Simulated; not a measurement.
# YbS, PBE: a self-consistent calculation at fixed positions

Program: an electronic-structure code (development build), plane waves with its own PAW datasets. The cell matches entry 1538573 of the Crystallography Open Database, at 1.015 times its volume per atom.

## Input

Lengths are in Å, energies in eV and positions fractional. Keys for the starting density, mixing and convergence are left out.

```yaml
crystal:
  lattice:
    - [0.0, 2.852585, 2.852585]
    - [2.852585, 0.0, 2.852585]
    - [2.852585, 2.852585, 0.0]
  atoms:
    - { symbol: Yb, position: [0.5, 0.5, 0.5] }
    - { symbol: S, position: [0.0, 0.0, 0.0] }
kpoints:
  mp_grid: { grid: [6, 6, 6], shift: [0.0, 0.0, 0.0] }
magnetization:
  spin_polarized: false
scf:
  occupations: { method: fermi_dirac }
  lower_state_search: "off"
hamiltonian:
  pseudopotentials: { kind: paw }
  xc: pbe
basis:
  ecutwfc: 420
```

## Result

- Free energy: -14701.3191 eV per cell, -7350.6595 eV per atom (its zero depends on the PAW datasets)
- Energy extrapolated to zero smearing: -14701.2912 eV per cell
- Valence electrons: 30
- k-points at the start of the run: 16
- Spin: not polarised

Electrons near each atom are the smooth valence density's integral over a sphere (radii in Å: Yb 1.40, S 1.32). The spheres may overlap, only waves up to 11 Å⁻¹ are summed, and the values aren't ionic charges.

| Atom | Electrons |
|---|---|
| Yb 1 | 22.05 |
| S 2 | 5.41 |

Long-wave Fourier components of the smooth valence density, as its integral over the cell times exp(-iG·r), in electrons:

| h k l | d, Å | Re | Im |
|---|---|---|---|
| 0 0 1 | 3.294 | -14.2 | 0.00 |
| 0 1 0 | 3.294 | -14.2 | 0.00 |
| 1 0 0 | 3.294 | -14.2 | 0.00 |
| 1 1 1 | 3.294 | -14.2 | 0.00 |
| 0 1 1 | 2.853 | 18.4 | 0.00 |
| 1 0 1 | 2.853 | 18.4 | 0.00 |
| 1 1 0 | 2.853 | 18.4 | 0.00 |
| 0 1 -1 | 2.017 | 12.9 | 0.00 |
| 1 0 -1 | 2.017 | 12.9 | 0.00 |
| 1 1 2 | 2.017 | 12.9 | 0.00 |
| 1 -1 0 | 2.017 | 12.9 | 0.00 |
| 1 2 1 | 2.017 | 12.9 | 0.00 |
| 2 1 1 | 2.017 | 12.9 | 0.00 |
| 0 1 2 | 1.720 | -9.71 | 0.00 |

This state isn't known to be the ground state.
